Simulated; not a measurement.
# Fe2Se6P2, r2SCAN: a self-consistent calculation at fixed positions

Program: an electronic-structure code (development build), plane waves with its own PAW datasets. The cell is a known structure type with other elements put in, at an estimated volume. It was generated, and needn't be a real material.

## Input

Lengths are in Å, energies in eV and positions fractional. Keys for the starting density, mixing and convergence are left out.

```yaml
crystal:
  lattice:
    - [6.233514, 0.0, 0.0]
    - [3.116757, -5.40308, 0.0]
    - [2.084159, 0.0, -6.749498]
  atoms:
    - { symbol: Fe, position: [0.333, 0.334, 0.0] }
    - { symbol: Fe, position: [0.667, 0.666, 0.0] }
    - { symbol: Se, position: [0.751, 0.0, 0.753] }
    - { symbol: Se, position: [0.249, 0.0, 0.247] }
    - { symbol: P, position: [0.057, 0.0, 0.829] }
    - { symbol: P, position: [0.943, 0.0, 0.171] }
    - { symbol: Se, position: [0.414, 0.668, 0.752] }
    - { symbol: Se, position: [0.918, 0.668, 0.248] }
    - { symbol: Se, position: [0.586, 0.332, 0.248] }
    - { symbol: Se, position: [0.082, 0.332, 0.752] }
kpoints:
  mp_grid: { grid: [4, 4, 3], shift: [0.0, 0.0, 0.5] }
magnetization:
  spin_polarized: false
scf:
  occupations: { method: fermi_dirac }
  lower_state_search: "off"
hamiltonian:
  pseudopotentials: { kind: paw }
  xc: r2scan
basis:
  ecutwfc: 500
```

## Result

- Free energy: -43358.3784 eV per cell, -4335.8378 eV per atom (its zero depends on the PAW datasets)
- Energy extrapolated to zero smearing: -43358.3676 eV per cell
- Valence electrons: 138
- k-points at the start of the run: 17
- Spin: not polarised

Electrons near each atom are the smooth valence density's integral over a sphere (radii in Å: Fe 1.40, Se 1.40, P 1.39). The spheres may overlap, only waves up to 11 Å⁻¹ are summed, and the values aren't ionic charges.

| Atom | Electrons |
|---|---|
| Fe 1 | 15.23 |
| Fe 2 | 15.23 |
| Se 3 | 15.17 |
| Se 4 | 15.17 |
| P 5 | 5.29 |
| P 6 | 5.29 |
| Se 7 | 15.16 |
| Se 8 | 15.16 |
| Se 9 | 15.16 |
| Se 10 | 15.16 |

Long-wave Fourier components of the smooth valence density, as the integral over the cell of the density times exp(-iG·r), in electrons:

| h k l | d, Å | Re | Im |
|---|---|---|---|
| 0 0 1 | 6.750 | 34.6 | 0.00 |
| 0 1 0 | 5.403 | -6.92 | 0.00 |
| 1 0 0 | 5.216 | -7.12 | 0.00 |
| 1 1 0 | 5.216 | -7.12 | 0.00 |
| 1 0 1 | 4.766 | -8.69 | 0.00 |
| 1 1 1 | 4.766 | -8.69 | 0.00 |
| 0 1 1 | 4.218 | -10.5 | 0.00 |
| 0 1 -1 | 4.218 | -10.5 | 0.00 |
| 1 0 -1 | 3.692 | -12.0 | 0.00 |
| 1 1 -1 | 3.692 | -12.0 | 0.00 |
| 0 0 2 | 3.375 | -47.6 | 0.00 |
| 1 0 2 | 3.241 | -13.3 | 0.00 |
| 1 1 2 | 3.241 | -13.3 | 0.00 |
| 1 2 0 | 3.082 | 26.1 | 0.00 |

This state isn't known to be the ground state. Spin polarisation was switched off, and a magnetic state may lie much lower.
